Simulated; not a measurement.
# O3PbTi, a composed functional: a self-consistent calculation at fixed positions

Program: an electronic-structure code (development build), plane waves with its own PAW datasets. The cell matches entry 1521255 of the Crystallography Open Database, at 1.000 times its volume per atom.

## Input

Lengths are in Å, energies in eV and positions fractional. Keys for the starting density, mixing and convergence are left out.

```yaml
crystal:
  lattice:
    - [3.9039, 0.0, 0.0]
    - [0.0, 3.9039, 0.0]
    - [0.0, 0.0, 4.1348]
  atoms:
    - { symbol: O, position: [0.5, 0.0, 0.613] }
    - { symbol: O, position: [0.0, 0.5, 0.613] }
    - { symbol: O, position: [0.5, 0.5, 0.1339] }
    - { symbol: Pb, position: [0.0, 0.0, 0.0] }
    - { symbol: Ti, position: [0.5, 0.5, 0.5281], spin: 1.0 }
kpoints:
  mp_grid: { grid: [3, 3, 3], shift: [0, 0, 0] }
magnetization:
  spin_polarized: true
scf:
  occupations: { method: gaussian, width: 0.2784 }
hamiltonian:
  pseudopotentials: { kind: paw }
  xc: { exchange: pbe, correlation: pbe, exx: { coeff: 0.402 } }
basis:
  ecutwfc: 420
```

## Result

The hybrid ran on the mesh above. Its free energy and density were then corrected to a 5×5×4 mesh, by adding the change that a PBE run showed between the two meshes.

- Free energy: -16112.4435 eV per cell, -3222.4887 eV per atom (its zero depends on the PAW datasets)
- Valence electrons: 44
- k-points at the start of the run: 6
- Spin: collinear, with every site's spin moment under 0.01 μB

Electrons near each atom are the smooth valence density's integral over a sphere (radii in Å: O 0.95, Pb 1.40, Ti 1.40). The spheres may overlap, only waves up to 11 Å⁻¹ are summed, and the values aren't ionic charges.

| Atom | Electrons |
|---|---|
| O 1 | 5.78 |
| O 2 | 5.78 |
| O 3 | 5.87 |
| Pb 4 | 11.78 |
| Ti 5 | 12.41 |

Long-wave Fourier components of the smooth valence density, as its integral over the cell times exp(-iG·r), in electrons:

| h k l | d, Å | Re | Im |
|---|---|---|---|
| 0 0 1 | 4.135 | -3.49 | 4.41 |
| 0 1 0 | 3.904 | -4.29 | 0.00 |
| 1 0 0 | 3.904 | -4.29 | 0.00 |
| 0 1 1 | 2.839 | 10.8 | 2.06 |
| 0 1 -1 | 2.839 | 10.8 | -2.06 |
| 1 0 1 | 2.839 | 10.8 | 2.06 |
| 1 0 -1 | 2.839 | 10.8 | -2.06 |
| 1 1 0 | 2.760 | 9.12 | 0.00 |
| 1 -1 0 | 2.760 | 9.12 | 0.00 |
| 1 1 1 | 2.296 | 7.84 | -6.56 |
| 1 1 -1 | 2.296 | 7.84 | 6.56 |
| 1 -1 1 | 2.296 | 7.84 | -6.56 |
| 1 -1 -1 | 2.296 | 7.84 | 6.56 |
| 0 0 2 | 2.067 | 9.71 | -11.3 |

This state isn't known to be the ground state.
